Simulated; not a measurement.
# F3RbCa, PBE: a self-consistent calculation at fixed positions

Program: an electronic-structure code (development build), plane waves with its own PAW datasets. The cell is strained, with displaced atoms. It was generated, and needn't be a real material.

## Input

Lengths are in Å, energies in eV and positions fractional. Keys for the starting density, mixing and convergence are left out.

```yaml
crystal:
  lattice:
    - [4.553569, 0.017583, -0.025503]
    - [0.017583, 4.559618, 0.008261]
    - [-0.025503, 0.008261, 4.575926]
  atoms:
    - { symbol: F, position: [0.994874, 0.502612, 0.505507] }
    - { symbol: F, position: [0.504334, 0.007826, 0.513517] }
    - { symbol: F, position: [0.504081, 0.487852, 0.008005] }
    - { symbol: Rb, position: [0.015567, 0.995395, 0.019143] }
    - { symbol: Ca, position: [0.491745, 0.488196, 0.504094] }
kpoints:
  mp_grid: { grid: [4, 4, 4], shift: [0.0, 0.0, 0.0] }
magnetization:
  spin_polarized: false
scf:
  occupations: { method: fermi_dirac }
  lower_state_search: "off"
hamiltonian:
  pseudopotentials: { kind: paw }
  xc: pbe
basis:
  ecutwfc: 420
```

## Result

- Free energy: -7518.1849 eV per cell, -1503.6370 eV per atom (its zero depends on the PAW datasets)
- Energy extrapolated to zero smearing: -7518.1849 eV per cell
- Valence electrons: 40
- k-points at the start of the run: 36
- Spin: not polarised

Electrons near each atom are the smooth valence density's integral over a sphere (radii in Å: F 0.96, Rb 1.40, Ca 1.40). The spheres may overlap, only waves up to 11 Å⁻¹ are summed, and the values aren't ionic charges.

| Atom | Electrons |
|---|---|
| F 1 | 6.70 |
| F 2 | 6.70 |
| F 3 | 6.70 |
| Rb 4 | 7.44 |
| Ca 5 | 8.59 |

Long-wave Fourier components of the smooth valence density, as the integral over the cell of the density times exp(-iG·r), in electrons:

| h k l | d, Å | Re | Im |
|---|---|---|---|
| 0 0 1 | 4.576 | -7.70 | -0.10 |
| 0 1 0 | 4.559 | -7.65 | -1.08 |
| 1 0 0 | 4.553 | -7.70 | -0.42 |
| 1 0 -1 | 3.246 | 4.78 | 0.37 |
| 0 1 1 | 3.236 | 4.80 | 0.20 |
| 1 1 0 | 3.234 | 4.72 | 1.09 |
| 0 1 -1 | 3.224 | 4.72 | 0.44 |
| 1 0 1 | 3.210 | 4.59 | -1.02 |
| 1 -1 0 | 3.209 | 4.66 | -1.70 |
| 1 1 -1 | 2.648 | 13.9 | 0.23 |
| 1 -1 -1 | 2.641 | 13.8 | 0.67 |
| 1 1 1 | 2.635 | 13.7 | -2.08 |
| 1 -1 1 | 2.615 | 13.5 | -1.62 |
| 0 0 2 | 2.288 | 20.5 | -2.40 |

This state isn't known to be the ground state.
